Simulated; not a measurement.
# SmN, HSE06: a self-consistent calculation at fixed positions

Program: an electronic-structure code (development build), plane waves with its own PAW datasets. The cell is a known structure type with other elements put in, at an estimated volume. It was generated, and needn't be a real material.

## Input

Lengths are in Å, energies in eV and positions fractional. Keys for the starting density, mixing and convergence are left out.

```yaml
crystal:
  lattice:
    - [0.0, 2.511083, 2.511083]
    - [2.511083, 0.0, 2.511083]
    - [2.511083, 2.511083, 0.0]
  atoms:
    - { symbol: Sm, position: [0.0, 0.0, 0.0], spin: 5.0 }
    - { symbol: "N", position: [0.5, 0.5, 0.5] }
kpoints:
  mp_grid: { grid: [4, 4, 4], shift: [0, 0, 0] }
magnetization:
  spin_polarized: true
scf:
  occupations: { method: fermi_dirac, width: 0.0514 }
hamiltonian:
  pseudopotentials: { kind: paw }
  xc: hse06
basis:
  ecutwfc: 420
```

## Result

The hybrid ran on the mesh above. Its free energy and density were then corrected to a 6×6×6 mesh, by adding the change that a PBE run showed between the two meshes.

- Free energy: -8633.0032 eV per cell, -4316.5016 eV per atom (its zero depends on the PAW datasets)
- Valence electrons: 21
- Spin: collinear
- Total spin moment of the cell: about 5.0 μB

Electrons near each atom are the smooth valence density's integral over a sphere (radii in Å: Sm 1.40, N 1.02). The spheres may overlap, only waves up to 11 Å⁻¹ are summed, and the values aren't ionic charges. The spin moments are the program's own, from other spheres that don't overlap.

| Atom | Electrons | Spin moment, μB |
|---|---|---|
| Sm 1 | 13.69 | 4.96 |
| N 2 | 4.84 | -0.14 |

Long-wave Fourier components of the smooth valence density, as its integral over the cell times exp(-iG·r), in electrons:

| h k l | d, Å | Re | Im |
|---|---|---|---|
| 0 0 1 | 2.900 | 4.89 | 0.00 |
| 0 1 0 | 2.900 | 4.89 | 0.00 |
| 1 0 0 | 2.900 | 4.89 | 0.00 |
| 1 1 1 | 2.900 | 4.89 | 0.00 |
| 0 1 1 | 2.511 | 10.1 | 0.00 |
| 1 0 1 | 2.511 | 10.1 | 0.00 |
| 1 1 0 | 2.511 | 10.1 | 0.00 |
| 1 2 1 | 1.776 | 5.50 | 0.00 |
| 2 1 1 | 1.776 | 5.50 | 0.00 |
| 0 1 -1 | 1.776 | 5.50 | 0.00 |
| 1 0 -1 | 1.776 | 5.50 | 0.00 |
| 1 1 2 | 1.776 | 5.51 | 0.00 |
| 1 -1 0 | 1.776 | 5.51 | 0.00 |
| 0 1 2 | 1.514 | 1.67 | 0.00 |

This state isn't known to be the ground state. A hybrid can settle in a wrong state on a partly filled d or f shell, so these values are doubtful.
